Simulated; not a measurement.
# Si4Ca2Be4, PBE: a self-consistent calculation at fixed positions

Program: an electronic-structure code (development build), plane waves with its own PAW datasets. The cell is a known structure type with other elements put in, then strained and with its atoms displaced. It was generated, and needn't be a real material.

## Input

Lengths are in Å, energies in eV and positions fractional. Keys for the starting density, mixing and convergence are left out.

```yaml
crystal:
  lattice:
    - [3.878033, -0.004041, 0.093194]
    - [-0.004041, 3.943395, -0.019596]
    - [0.229971, -0.048356, 9.80103]
  atoms:
    - { symbol: Si, position: [0.240745, 0.267842, 0.394802] }
    - { symbol: Si, position: [0.733932, 0.77503, 0.637288] }
    - { symbol: Ca, position: [0.242031, 0.282212, 0.753476] }
    - { symbol: Ca, position: [0.754662, 0.759184, 0.256602] }
    - { symbol: Be, position: [0.242559, 0.213927, 0.097092] }
    - { symbol: Be, position: [0.761942, 0.780869, 0.877849] }
    - { symbol: Si, position: [0.683136, 0.259466, 0.990848] }
    - { symbol: Si, position: [0.253266, 0.809538, 0.995696] }
    - { symbol: Be, position: [0.810462, 0.25513, 0.498493] }
    - { symbol: Be, position: [0.236452, 0.812878, 0.505846] }
kpoints:
  mp_grid: { grid: [5, 5, 2], shift: [0.0, 0.0, 0.0] }
magnetization:
  spin_polarized: false
scf:
  occupations: { method: fermi_dirac }
  lower_state_search: "off"
hamiltonian:
  pseudopotentials: { kind: paw }
  xc: pbe
basis:
  ecutwfc: 420
```

## Result

- Free energy: -6547.9211 eV per cell, -654.7921 eV per atom (its zero depends on the PAW datasets)
- Energy extrapolated to zero smearing: -6547.8912 eV per cell
- Valence electrons: 44
- k-points at the start of the run: 26
- Spin: not polarised

Electrons near each atom are the smooth valence density's integral over a sphere (radii in Å: Si 1.40, Ca 1.40, Be 1.31). The spheres may overlap, only waves up to 11 Å⁻¹ are summed, and the values aren't ionic charges.

| Atom | Electrons |
|---|---|
| Si 1 | 3.61 |
| Si 2 | 3.45 |
| Ca 3 | 8.60 |
| Ca 4 | 8.49 |
| Be 5 | 2.51 |
| Be 6 | 2.31 |
| Si 7 | 3.68 |
| Si 8 | 3.73 |
| Be 9 | 2.23 |
| Be 10 | 2.14 |

Long-wave Fourier components of the smooth valence density, as its integral over the cell times exp(-iG·r), in electrons:

| h k l | d, Å | Re | Im |
|---|---|---|---|
| 0 0 1 | 9.792 | 0.96 | 1.11 |
| 0 0 2 | 4.896 | -7.08 | 1.37 |
| 0 1 0 | 3.943 | 0.57 | -0.18 |
| 1 0 0 | 3.875 | 0.23 | -0.31 |
| 0 1 -1 | 3.670 | -8.86 | 1.06 |
| 1 0 1 | 3.663 | 8.34 | -0.44 |
| 0 1 1 | 3.645 | 9.82 | -1.64 |
| 1 0 -1 | 3.546 | -10.4 | -0.29 |
| 0 0 3 | 3.264 | 2.63 | -0.42 |
| 1 0 2 | 3.111 | 0.11 | -0.66 |
| 0 1 -2 | 3.086 | 0.53 | -0.54 |
| 0 1 2 | 3.056 | 2.42 | -1.31 |
| 1 0 -2 | 2.971 | -1.12 | -1.00 |
| 1 -1 0 | 2.766 | 10.4 | 0.93 |

This state isn't known to be the ground state.
